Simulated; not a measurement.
# HfGe6Fe6, PBE: a self-consistent calculation at fixed positions

Program: an electronic-structure code (development build), plane waves with its own PAW datasets. The cell is a slab in vacuum. It was generated, and needn't be a real material.

## Input

Lengths are in Å, energies in eV and positions fractional. Keys for the starting density, mixing and convergence are left out.

```yaml
crystal:
  lattice:
    - [8.113632, 0.0, 0.0]
    - [0.045997, 5.105018, 0.0]
    - [0.0, 0.0, 14.109905]
  atoms:
    - { symbol: Hf, position: [0.994368, 0.420221, 0.254509] }
    - { symbol: Ge, position: [0.504386, 0.400695, 0.055503] }
    - { symbol: Ge, position: [0.485561, 0.908211, 0.1585] }
    - { symbol: Ge, position: [0.997683, 0.427393, 0.050413] }
    - { symbol: Ge, position: [0.003645, 0.91349, 0.17005] }
    - { symbol: Ge, position: [0.332185, 0.421129, 0.25399] }
    - { symbol: Ge, position: [0.644968, 0.400736, 0.252975] }
    - { symbol: Fe, position: [0.259956, 0.649277, 0.106939] }
    - { symbol: Fe, position: [0.238908, 0.914602, 0.255631] }
    - { symbol: Fe, position: [0.250482, 0.161609, 0.105493] }
    - { symbol: Fe, position: [0.741602, 0.173685, 0.104635] }
    - { symbol: Fe, position: [0.741637, 0.928424, 0.256152] }
    - { symbol: Fe, position: [0.748014, 0.664947, 0.104187] }
kpoints:
  mp_grid: { grid: [3, 4, 1], shift: [0.5, 0.0, 0.0] }
magnetization:
  spin_polarized: false
scf:
  occupations: { method: fermi_dirac }
  lower_state_search: "off"
hamiltonian:
  pseudopotentials: { kind: paw }
  xc: pbe
basis:
  ecutwfc: 420
```

## Result

- Free energy: -68366.5574 eV per cell, -5258.9660 eV per atom (its zero depends on the PAW datasets)
- Energy extrapolated to zero smearing: -68366.1621 eV per cell
- Valence electrons: 206
- k-points at the start of the run: 7
- Spin: not polarised

Electrons near each atom are the smooth valence density's integral over a sphere (radii in Å: Hf 1.40, Ge 1.40, Fe 1.40). The spheres may overlap, only waves up to 11 Å⁻¹ are summed, and the values aren't ionic charges.

| Atom | Electrons |
|---|---|
| Hf 1 | 23.78 |
| Ge 2 | 12.99 |
| Ge 3 | 13.19 |
| Ge 4 | 12.90 |
| Ge 5 | 13.28 |
| Ge 6 | 13.07 |
| Ge 7 | 12.99 |
| Fe 8 | 15.91 |
| Fe 9 | 15.74 |
| Fe 10 | 15.86 |
| Fe 11 | 15.85 |
| Fe 12 | 15.59 |
| Fe 13 | 15.78 |

Long-wave Fourier components of the smooth valence density, as its integral over the cell times exp(-iG·r), in electrons:

| h k l | d, Å | Re | Im |
|---|---|---|---|
| 0 0 1 | 14.110 | 87.1 | -155 |
| 1 0 0 | 8.113 | 8.02 | -1.11 |
| 0 0 2 | 7.055 | -56.6 | -91.9 |
| 1 0 1 | 7.034 | -3.98 | -8.69 |
| 1 0 -1 | 7.034 | -0.97 | 8.62 |
| 1 0 2 | 5.324 | -11.7 | 5.61 |
| 1 0 -2 | 5.324 | -9.63 | -2.01 |
| 0 1 0 | 5.105 | -16.6 | -10.5 |
| 0 1 1 | 4.801 | -13.5 | -0.65 |
| 0 1 -1 | 4.801 | -6.31 | -10.7 |
| 0 0 3 | 4.703 | -26.8 | 1.26 |
| 1 1 0 | 4.338 | -5.24 | -1.79 |
| 1 -1 0 | 4.303 | -10.5 | 1.86 |
| 1 1 1 | 4.147 | -2.74 | 3.96 |

This state isn't known to be the ground state.
